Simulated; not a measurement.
# La2Sb2, a composed functional: a self-consistent calculation at fixed positions

Program: an electronic-structure code (development build), plane waves with its own PAW datasets. The cell is strained, with displaced atoms. It was generated, and needn't be a real material.

## Input

Lengths are in Å, energies in eV and positions fractional. Keys for the starting density, mixing and convergence are left out.

```yaml
crystal:
  lattice:
    - [-3.19085, 6.377253, 3.204898]
    - [3.226511, -0.033842, 3.308244]
    - [3.248464, 3.245331, -0.055796]
  atoms:
    - { symbol: La, position: [0.989024, 0.08711, 0.996649] }
    - { symbol: La, position: [0.483576, 0.538181, 0.995095] }
    - { symbol: Sb, position: [0.315725, 0.814651, 0.429374] }
    - { symbol: Sb, position: [0.766903, 0.251931, 0.4211] }
kpoints:
  mp_grid: { grid: [1, 3, 3], shift: [0, 0, 0] }
magnetization:
  spin_polarized: false
scf:
  occupations: { method: fermi_dirac, width: 0.0805 }
hamiltonian:
  pseudopotentials: { kind: paw }
  xc: { preset: r2scan0, exx: 0.16 }
basis:
  ecutwfc: 500
```

## Result

The hybrid ran on the mesh above. Its free energy and density were then corrected to a 3×5×5 mesh, by adding the change that an r2SCAN run showed between the two meshes.

- Free energy: -25531.7284 eV per cell, -6382.9321 eV per atom (its zero depends on the PAW datasets)
- Valence electrons: 52
- k-points at the start of the run: 5
- Spin: not polarised

Electrons near each atom are the smooth valence density's integral over a sphere (radii in Å: La 1.40, Sb 1.40). The spheres may overlap, only waves up to 11 Å⁻¹ are summed, and the values aren't ionic charges.

| Atom | Electrons |
|---|---|
| La 1 | 8.20 |
| La 2 | 8.22 |
| Sb 3 | 13.39 |
| Sb 4 | 13.41 |

Long-wave Fourier components of the smooth valence density, as its integral over the cell times exp(-iG·r), in electrons:

| h k l | d, Å | Re | Im |
|---|---|---|---|
| 1 0 0 | 7.404 | -4.04 | 0.76 |
| 0 1 0 | 4.003 | 3.53 | -2.59 |
| 1 0 1 | 3.946 | 3.84 | 0.54 |
| 0 1 1 | 3.902 | -5.34 | -2.91 |
| 0 0 1 | 3.815 | -7.97 | -9.42 |
| 1 -1 0 | 3.780 | -11.6 | 6.12 |
| 1 1 1 | 3.730 | -9.39 | -3.00 |
| 2 0 0 | 3.702 | -6.82 | 11.8 |
| 1 1 0 | 3.309 | 25.0 | -11.0 |
| 1 -1 -1 | 3.228 | 24.1 | -5.70 |
| 2 0 1 | 3.224 | 26.6 | 0.83 |
| 1 0 -1 | 3.020 | 1.64 | -1.56 |
| 2 -1 0 | 2.962 | 1.29 | 0.22 |
| 2 1 1 | 2.955 | 8.32 | -3.76 |

This state isn't known to be the ground state.
